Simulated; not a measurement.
# Dy2O3, r2SCAN: a self-consistent calculation at fixed positions

Program: an electronic-structure code (development build), plane waves with its own PAW datasets. The cell is a known structure type with other elements put in, at an estimated volume. It was generated, and needn't be a real material.

## Input

Lengths are in Å, energies in eV and positions fractional. Keys for the starting density, mixing and convergence are left out.

```yaml
crystal:
  lattice:
    - [3.810165, 0.0, 0.0]
    - [-1.905082, 3.299699, 0.0]
    - [0.0, 0.0, 5.933386]
  atoms:
    - { symbol: Dy, position: [0.3333, 0.6667, 0.25], spin: -2.97 }
    - { symbol: Dy, position: [0.6667, 0.3333, 0.75], spin: -2.97 }
    - { symbol: O, position: [0.25, 0.25, 0.0], spin: 0.6 }
    - { symbol: O, position: [0.75, 0.0, 0.0], spin: 0.6 }
    - { symbol: O, position: [0.0, 0.75, 0.0], spin: 0.6 }
kpoints:
  mp_grid: { grid: [6, 6, 3], shift: [0.0, 0.0, 0.0] }
magnetization:
  spin_polarized: true
scf:
  occupations: { method: fermi_dirac }
  lower_state_search: "off"
hamiltonian:
  pseudopotentials: { kind: paw }
  xc: r2scan
basis:
  ecutwfc: 500
```

## Result

- Free energy: -22936.5108 eV per cell, -4587.3022 eV per atom (its zero depends on the PAW datasets)
- Valence electrons: 58
- Spin: collinear
- Total spin moment of the cell: about -9.5 μB

Electrons near each atom are the smooth valence density's integral over a sphere (radii in Å: Dy 1.40, O 0.95). The spheres may overlap, only waves up to 11 Å⁻¹ are summed, and the values aren't ionic charges. The spin moments are the program's own, from other spheres that don't overlap.

| Atom | Electrons | Spin moment, μB |
|---|---|---|
| Dy 1 | 18.25 | -4.63 |
| Dy 2 | 18.25 | -4.63 |
| O 3 | 5.82 | 0.04 |
| O 4 | 5.82 | 0.04 |
| O 5 | 5.82 | 0.04 |

Long-wave Fourier components of the smooth valence density, as the integral over the cell of the density times exp(-iG·r), in electrons:

| h k l | d, Å | Re | Im |
|---|---|---|---|
| 0 0 1 | 5.933 | 16.7 | 0.00 |
| 1 0 0 | 3.300 | -8.89 | 0.00 |
| 0 1 0 | 3.300 | -8.89 | 0.00 |
| 1 -1 0 | 3.300 | -8.90 | 0.00 |
| 0 0 2 | 2.967 | -11.6 | 0.00 |
| 1 0 1 | 2.884 | -17.2 | 0.00 |
| 1 0 -1 | 2.884 | 25.4 | 0.00 |
| 0 1 1 | 2.884 | 25.4 | 0.00 |
| 0 1 -1 | 2.884 | -17.2 | 0.00 |
| 1 -1 1 | 2.884 | 25.4 | 0.00 |
| 1 -1 -1 | 2.884 | -17.2 | 0.00 |
| 0 1 2 | 2.206 | 12.9 | 0.00 |
| 0 1 -2 | 2.206 | 13.0 | 0.00 |
| 1 0 2 | 2.206 | 13.0 | 0.00 |

This state isn't known to be the ground state. An open f shell has many self-consistent states, and a run often ends in a higher one.
